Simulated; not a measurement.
# K2Cl2O6, r2SCAN: a self-consistent calculation at fixed positions

Program: an electronic-structure code (development build), plane waves with its own PAW datasets. The cell is strained, with displaced atoms. It was generated, and needn't be a real material.

## Input

Lengths are in Å, energies in eV and positions fractional. Keys for the starting density, mixing and convergence are left out.

```yaml
crystal:
  lattice:
    - [4.668879, -0.032723, -0.103777]
    - [-0.039353, 5.563608, 0.010724]
    - [2.065739, -0.00278, 6.605502]
  atoms:
    - { symbol: K, position: [0.619463, 0.240505, 0.726242] }
    - { symbol: K, position: [0.37093, 0.726783, 0.289123] }
    - { symbol: Cl, position: [0.938238, 0.246134, 0.185062] }
    - { symbol: Cl, position: [0.020748, 0.755403, 0.846007] }
    - { symbol: O, position: [0.278602, 0.26472, 0.102862] }
    - { symbol: O, position: [0.724857, 0.755835, 0.893301] }
    - { symbol: O, position: [0.860104, 0.449404, 0.285658] }
    - { symbol: O, position: [0.147489, 0.000292, 0.715451] }
    - { symbol: O, position: [0.224449, 0.550881, 0.709645] }
    - { symbol: O, position: [0.841685, 0.032687, 0.300217] }
kpoints:
  mp_grid: { grid: [4, 3, 3], shift: [0.0, 0.0, 0.5] }
magnetization:
  spin_polarized: false
scf:
  occupations: { method: fermi_dirac, width: 0.1096 }
  lower_state_search: "off"
hamiltonian:
  pseudopotentials: { kind: paw }
  xc: r2scan
basis:
  ecutwfc: 500
```

## Result

- Free energy: -8652.9863 eV per cell, -865.2986 eV per atom (its zero depends on the PAW datasets)
- Energy extrapolated to zero smearing: -8652.9863 eV per cell
- Valence electrons: 68
- k-points at the start of the run: 19
- Spin: not polarised

Electrons near each atom are the smooth valence density's integral over a sphere (radii in Å: K 1.40, Cl 1.28, O 0.95). The spheres may overlap, only waves up to 11 Å⁻¹ are summed, and the values aren't ionic charges.

| Atom | Electrons |
|---|---|
| K 1 | 7.85 |
| K 2 | 7.82 |
| Cl 3 | 10.02 |
| Cl 4 | 8.86 |
| O 5 | 5.85 |
| O 6 | 6.18 |
| O 7 | 6.23 |
| O 8 | 5.69 |
| O 9 | 5.70 |
| O 10 | 6.02 |

Long-wave Fourier components of the smooth valence density, as the integral over the cell of the density times exp(-iG·r), in electrons:

| h k l | d, Å | Re | Im |
|---|---|---|---|
| 0 0 1 | 6.650 | 5.94 | -0.11 |
| 0 1 0 | 5.563 | -0.10 | -1.33 |
| 1 0 0 | 4.487 | 8.18 | -0.28 |
| 1 0 1 | 4.315 | 6.37 | -1.87 |
| 0 1 1 | 4.274 | -6.15 | 2.27 |
| 0 1 -1 | 4.260 | 5.49 | -1.78 |
| 1 -1 0 | 3.517 | -1.56 | 3.28 |
| 1 1 0 | 3.468 | 6.39 | 1.93 |
| 1 -1 1 | 3.429 | 23.3 | 1.35 |
| 1 1 1 | 3.390 | -23.6 | 1.21 |
| 0 0 2 | 3.325 | -27.8 | 2.19 |
| 1 0 -1 | 3.317 | -2.63 | 2.74 |
| 1 0 2 | 3.116 | -16.2 | 1.53 |
| 1 -1 -1 | 2.865 | -4.51 | -4.48 |

This state isn't known to be the ground state.
